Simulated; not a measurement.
# K4P4Na2In2, a composed functional: a self-consistent calculation at fixed positions

Program: an electronic-structure code (development build), plane waves with its own PAW datasets. The cell is strained, with displaced atoms. It was generated, and needn't be a real material.

## Input

Lengths are in Å, energies in eV and positions fractional. Keys for the starting density, mixing and convergence are left out.

```yaml
crystal:
  lattice:
    - [-0.016736, -0.022829, 6.808387]
    - [6.843124, -0.059142, -0.01679]
    - [3.36368, 7.576256, -3.438245]
  atoms:
    - { symbol: K, position: [0.837479, 0.406303, 0.652878] }
    - { symbol: K, position: [0.171546, 0.59815, 0.361612] }
    - { symbol: K, position: [0.677996, 0.089533, 0.339366] }
    - { symbol: K, position: [0.332548, 0.931579, 0.658414] }
    - { symbol: P, position: [0.595549, 0.590983, 0.211879] }
    - { symbol: P, position: [0.374969, 0.380985, 0.81003] }
    - { symbol: P, position: [0.891663, 0.797448, 0.811281] }
    - { symbol: P, position: [0.097976, 0.221989, 0.190611] }
    - { symbol: Na, position: [0.310491, 0.96386, 0.045165] }
    - { symbol: Na, position: [0.770137, 0.987031, 0.009814] }
    - { symbol: In, position: [0.755081, 0.50963, 0.028148] }
    - { symbol: In, position: [0.233851, 0.47437, 0.973843] }
kpoints:
  mp_grid: { grid: [3, 3, 3], shift: [0.5, 0.0, 0.0] }
magnetization:
  spin_polarized: false
scf:
  occupations: { method: methfessel_paxton, width: 0.1341 }
  lower_state_search: "off"
hamiltonian:
  pseudopotentials: { kind: paw }
  xc: { exchange: r2scan, correlation: pbe }
basis:
  ecutwfc: 500
```

## Result

- Free energy: -23413.6921 eV per cell, -1951.1410 eV per atom (its zero depends on the PAW datasets)
- Energy extrapolated to zero smearing: -23413.6921 eV per cell
- Valence electrons: 100
- k-points at the start of the run: 14
- Spin: not polarised

Electrons near each atom are the smooth valence density's integral over a sphere (radii in Å: K 1.40, P 1.39, Na 1.40, In 1.40). The spheres may overlap, only waves up to 11 Å⁻¹ are summed, and the values aren't ionic charges.

| Atom | Electrons |
|---|---|
| K 1 | 7.84 |
| K 2 | 7.83 |
| K 3 | 7.84 |
| K 4 | 7.82 |
| P 5 | 4.45 |
| P 6 | 4.54 |
| P 7 | 4.36 |
| P 8 | 4.45 |
| Na 9 | 8.29 |
| Na 10 | 8.26 |
| In 11 | 11.45 |
| In 12 | 11.57 |

Long-wave Fourier components of the smooth valence density, as its integral over the cell times exp(-iG·r), in electrons:

| h k l | d, Å | Re | Im |
|---|---|---|---|
| 0 0 1 | 7.593 | 27.4 | -2.81 |
| 0 1 0 | 6.279 | -10.0 | -0.03 |
| 1 0 -1 | 6.228 | -4.00 | -0.57 |
| 0 1 1 | 6.198 | -7.90 | -0.75 |
| 1 0 0 | 6.197 | 0.26 | 0.25 |
| 1 -1 -1 | 4.838 | 5.85 | 0.32 |
| 1 1 0 | 4.814 | -4.54 | 0.04 |
| 0 1 -1 | 4.104 | -3.81 | 2.59 |
| 1 1 -1 | 4.098 | -9.96 | 2.59 |
| 1 -1 0 | 4.094 | -12.5 | 1.48 |
| 1 0 -2 | 4.076 | -2.75 | -1.15 |
| 1 -1 -2 | 4.067 | 15.0 | -0.62 |
| 1 0 1 | 4.049 | 2.02 | 2.13 |
| 0 1 2 | 4.036 | -4.49 | -2.94 |

This state isn't known to be the ground state.
